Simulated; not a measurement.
# Li4Mn4O12, PBE +U: a self-consistent calculation at fixed positions

Program: an electronic-structure code (development build), plane waves with its own PAW datasets. The cell is a known structure type with other elements put in, at an estimated volume. It was generated, and needn't be a real material.

## Input

Lengths are in Å, energies in eV and positions fractional. Keys for the starting density, mixing and convergence are left out.

```yaml
crystal:
  lattice:
    - [2.50952286, 4.34662226, 0.0]
    - [-5.01904571, 5.79549668, 4.50524697]
    - [2.50952286, 1.44887442, 4.50524697]
  atoms:
    - { symbol: Li, position: [0.0791, 0.6403, 0.2015] }
    - { symbol: Li, position: [0.5791, 0.1403, 0.7015] }
    - { symbol: Li, position: [0.3291, 0.8903, 0.4515] }
    - { symbol: Li, position: [0.8291, 0.3903, 0.9515] }
    - { symbol: Mn, position: [0.0015, 0.9995, 0.9975] }
    - { symbol: Mn, position: [0.5015, 0.4995, 0.4975] }
    - { symbol: Mn, position: [0.2515, 0.2495, 0.2475] }
    - { symbol: Mn, position: [0.7515, 0.7495, 0.7475] }
    - { symbol: O, position: [0.10151, 0.179, 0.0085] }
    - { symbol: O, position: [0.60151, 0.679, 0.5085] }
    - { symbol: O, position: [0.086995, 0.555005, 0.632495] }
    - { symbol: O, position: [0.586995, 0.055005, 0.132495] }
    - { symbol: O, position: [0.030245, 0.859745, 0.327755] }
    - { symbol: O, position: [0.530245, 0.359745, 0.827755] }
    - { symbol: O, position: [0.46099, 0.929, 0.7585] }
    - { symbol: O, position: [0.96099, 0.429, 0.2585] }
    - { symbol: O, position: [0.475505, 0.305005, 0.382495] }
    - { symbol: O, position: [0.975505, 0.805005, 0.882495] }
    - { symbol: O, position: [0.032255, 0.109745, 0.577755] }
    - { symbol: O, position: [0.532255, 0.609745, 0.077755] }
kpoints:
  mp_grid: { grid: [4, 2, 4], shift: [0.0, 0.5, 0.0] }
magnetization:
  spin_polarized: true
scf:
  occupations: { method: fermi_dirac }
hamiltonian:
  pseudopotentials: { kind: paw }
  xc: pbe
  hubbard:
    projectors: all-electron-ortho-atomic
    sites: [{ species: Mn, l: d, u_eff: 4.08 }]
basis:
  ecutwfc: 420
```

## Result

- Free energy: -23211.9645 eV per cell, -1160.5982 eV per atom (its zero depends on the PAW datasets)
- Energy extrapolated to zero smearing: -23211.7785 eV per cell
- Valence electrons: 144
- k-points at the start of the run: 16
- Spin: collinear
- Total spin moment of the cell: about 8.0 μB

Electrons near each atom are the smooth valence density's integral over a sphere (radii in Å: Li 1.40, Mn 1.40, O 0.95). The spheres may overlap, only waves up to 11 Å⁻¹ are summed, and the values aren't ionic charges. The spin moments are the program's own, from other spheres that don't overlap.

| Atom | Electrons | Spin moment, μB |
|---|---|---|
| Li 1 | 3.44 | 0.00 |
| Li 2 | 3.44 | 0.00 |
| Li 3 | 3.44 | 0.00 |
| Li 4 | 3.44 | 0.00 |
| Mn 5 | 15.48 | 2.74 |
| Mn 6 | 15.48 | 2.74 |
| Mn 7 | 15.48 | 2.74 |
| Mn 8 | 15.48 | 2.74 |
| O 9 | 5.60 | -0.37 |
| O 10 | 5.60 | -0.37 |
| O 11 | 5.60 | -0.37 |
| O 12 | 5.60 | -0.37 |
| O 13 | 5.60 | -0.37 |
| O 14 | 5.60 | -0.37 |
| O 15 | 5.60 | -0.37 |
| O 16 | 5.60 | -0.37 |
| O 17 | 5.60 | -0.37 |
| O 18 | 5.60 | -0.37 |
| O 19 | 5.60 | -0.37 |
| O 20 | 5.60 | -0.37 |

Long-wave Fourier components of the smooth valence density, as its integral over the cell times exp(-iG·r), in electrons:

| h k l | d, Å | Re | Im |
|---|---|---|---|
| 1 -1 0 | 3.656 | 44.7 | -7.76 |
| 1 2 1 | 3.656 | 44.7 | 7.76 |
| 0 1 -1 | 3.656 | 44.7 | -7.76 |
| 1 1 2 | 2.668 | 35.9 | -6.09 |
| 1 0 -1 | 2.668 | 35.9 | 6.09 |
| 0 3 1 | 2.668 | 35.9 | -6.09 |
| 2 1 1 | 2.510 | 21.1 | 0.00 |
| 1 -2 1 | 2.510 | 21.1 | 0.00 |
| 1 3 0 | 2.510 | 21.1 | 0.00 |
| 0 2 2 | 2.253 | 1.19 | -22.5 |
| 2 2 2 | 2.192 | -29.8 | -12.4 |
| 2 0 0 | 2.192 | 29.8 | -12.4 |
| 1 -3 0 | 2.192 | -29.8 | 12.4 |
| 1 4 1 | 2.192 | 29.8 | 12.4 |

This state isn't known to be the ground state.
